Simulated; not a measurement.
# TeH, PBE: a self-consistent calculation at fixed positions

Program: an electronic-structure code (development build), plane waves with its own PAW datasets. The cell is a known structure type with other elements put in, then strained and with its atoms displaced. It was generated, and needn't be a real material.

## Input

Lengths are in Å, energies in eV and positions fractional. Keys for the starting density, mixing and convergence are left out.

```yaml
crystal:
  lattice:
    - [0.03195, 3.089875, 2.858407]
    - [2.976791, 0.016745, 2.873613]
    - [2.954023, 3.082313, 0.039512]
  atoms:
    - { symbol: Te, position: [0.992792, 0.99066, 0.011222] }
    - { symbol: H, position: [0.47706, 0.52266, 0.508112] }
kpoints:
  mp_grid: { grid: [5, 5, 5], shift: [0.5, 0.5, 0.5] }
magnetization:
  spin_polarized: false
scf:
  occupations: { method: fermi_dirac }
  lower_state_search: "off"
hamiltonian:
  pseudopotentials: { kind: paw }
  xc: pbe
basis:
  ecutwfc: 420
```

## Result

- Free energy: -6993.0910 eV per cell, -3496.5455 eV per atom (its zero depends on the PAW datasets)
- Energy extrapolated to zero smearing: -6993.0532 eV per cell
- Valence electrons: 17
- k-points at the start of the run: 63
- Spin: not polarised

Electrons near each atom are the smooth valence density's integral over a sphere (radii in Å: Te 1.40, H 0.66). The spheres may overlap, only waves up to 11 Å⁻¹ are summed, and the values aren't ionic charges.

| Atom | Electrons |
|---|---|
| Te 1 | 13.73 |
| H 2 | 0.42 |

Long-wave Fourier components of the smooth valence density, as its integral over the cell times exp(-iG·r), in electrons:

| h k l | d, Å | Re | Im |
|---|---|---|---|
| 1 1 1 | 3.445 | 9.69 | 0.39 |
| 0 1 0 | 3.420 | 9.63 | 0.71 |
| 1 0 0 | 3.394 | 9.58 | 0.37 |
| 0 0 1 | 3.382 | 9.53 | -0.69 |
| 1 0 1 | 3.078 | 10.0 | -0.18 |
| 0 1 1 | 2.949 | 9.70 | -0.22 |
| 1 1 0 | 2.846 | 9.36 | 0.92 |
| 1 1 2 | 2.132 | 6.85 | -0.28 |
| 1 -1 0 | 2.126 | 6.82 | 0.02 |
| 2 1 1 | 2.098 | 6.70 | 0.53 |
| 0 1 -1 | 2.081 | 6.60 | 0.78 |
| 1 2 1 | 2.067 | 6.57 | 0.51 |
| 1 0 -1 | 2.029 | 6.41 | 0.77 |
| 2 1 2 | 1.844 | 5.12 | 0.04 |

This state isn't known to be the ground state.
